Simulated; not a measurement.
# Ag2Ga2Se4, PBE: a self-consistent calculation at fixed positions

Program: an electronic-structure code (development build), plane waves with its own PAW datasets. The cell matches entry 1509352 of the Crystallography Open Database, at 1.036 times its volume per atom.

## Input

Lengths are in Å, energies in eV and positions fractional. Keys for the starting density, mixing and convergence are left out.

```yaml
crystal:
  lattice:
    - [0.0, 6.062135, 0.0]
    - [6.062135, 0.0, 0.0]
    - [3.031067, 3.031067, -5.505099]
  atoms:
    - { symbol: Ag, position: [0.0, 0.0, 0.0] }
    - { symbol: Ag, position: [0.75, 0.25, 0.5] }
    - { symbol: Ga, position: [0.5, 0.5, 0.0] }
    - { symbol: Ga, position: [0.25, 0.75, 0.5] }
    - { symbol: Se, position: [0.375, 0.4133, 0.75] }
    - { symbol: Se, position: [0.5867, 0.125, 0.25] }
    - { symbol: Se, position: [0.875, 0.8367, 0.75] }
    - { symbol: Se, position: [0.1633, 0.625, 0.25] }
kpoints:
  mp_grid: { grid: [4, 4, 3], shift: [0.0, 0.0, 0.5] }
magnetization:
  spin_polarized: false
scf:
  occupations: { method: fermi_dirac, width: 0.0114 }
  lower_state_search: "off"
hamiltonian:
  pseudopotentials: { kind: paw }
  xc: pbe
basis:
  ecutwfc: 420
```

## Result

- Free energy: -44627.0311 eV per cell, -5578.3789 eV per atom (its zero depends on the PAW datasets)
- Energy extrapolated to zero smearing: -44627.0311 eV per cell
- Valence electrons: 128
- k-points at the start of the run: 17
- Spin: not polarised

Electrons near each atom are the smooth valence density's integral over a sphere (radii in Å: Ag 1.40, Ga 1.40, Se 1.40). The spheres may overlap, only waves up to 11 Å⁻¹ are summed, and the values aren't ionic charges.

| Atom | Electrons |
|---|---|
| Ag 1 | 18.01 |
| Ag 2 | 18.01 |
| Ga 3 | 12.17 |
| Ga 4 | 12.17 |
| Se 5 | 15.11 |
| Se 6 | 15.11 |
| Se 7 | 15.11 |
| Se 8 | 15.11 |

Long-wave Fourier components of the smooth valence density, as its integral over the cell times exp(-iG·r), in electrons:

| h k l | d, Å | Re | Im |
|---|---|---|---|
| 0 1 0 | 5.310 | 0.56 | -0.56 |
| 0 1 1 | 5.310 | 0.56 | 0.56 |
| 1 0 0 | 5.310 | 0.56 | 0.56 |
| 1 0 1 | 5.310 | 0.56 | -0.56 |
| 1 1 0 | 3.382 | 46.5 | 45.4 |
| 1 1 2 | 3.382 | 46.5 | -45.4 |
| 1 -1 1 | 3.382 | 46.5 | 45.4 |
| 1 -1 -1 | 3.382 | 46.5 | -45.4 |
| 0 1 2 | 3.139 | 7.67 | -7.67 |
| 0 1 -1 | 3.139 | 7.67 | 7.67 |
| 1 0 2 | 3.139 | 7.67 | 7.67 |
| 1 0 -1 | 3.139 | 7.67 | -7.67 |
| 0 2 1 | 3.031 | 2.33 | 0.00 |
| 2 0 1 | 3.031 | 2.33 | 0.00 |

This state isn't known to be the ground state.
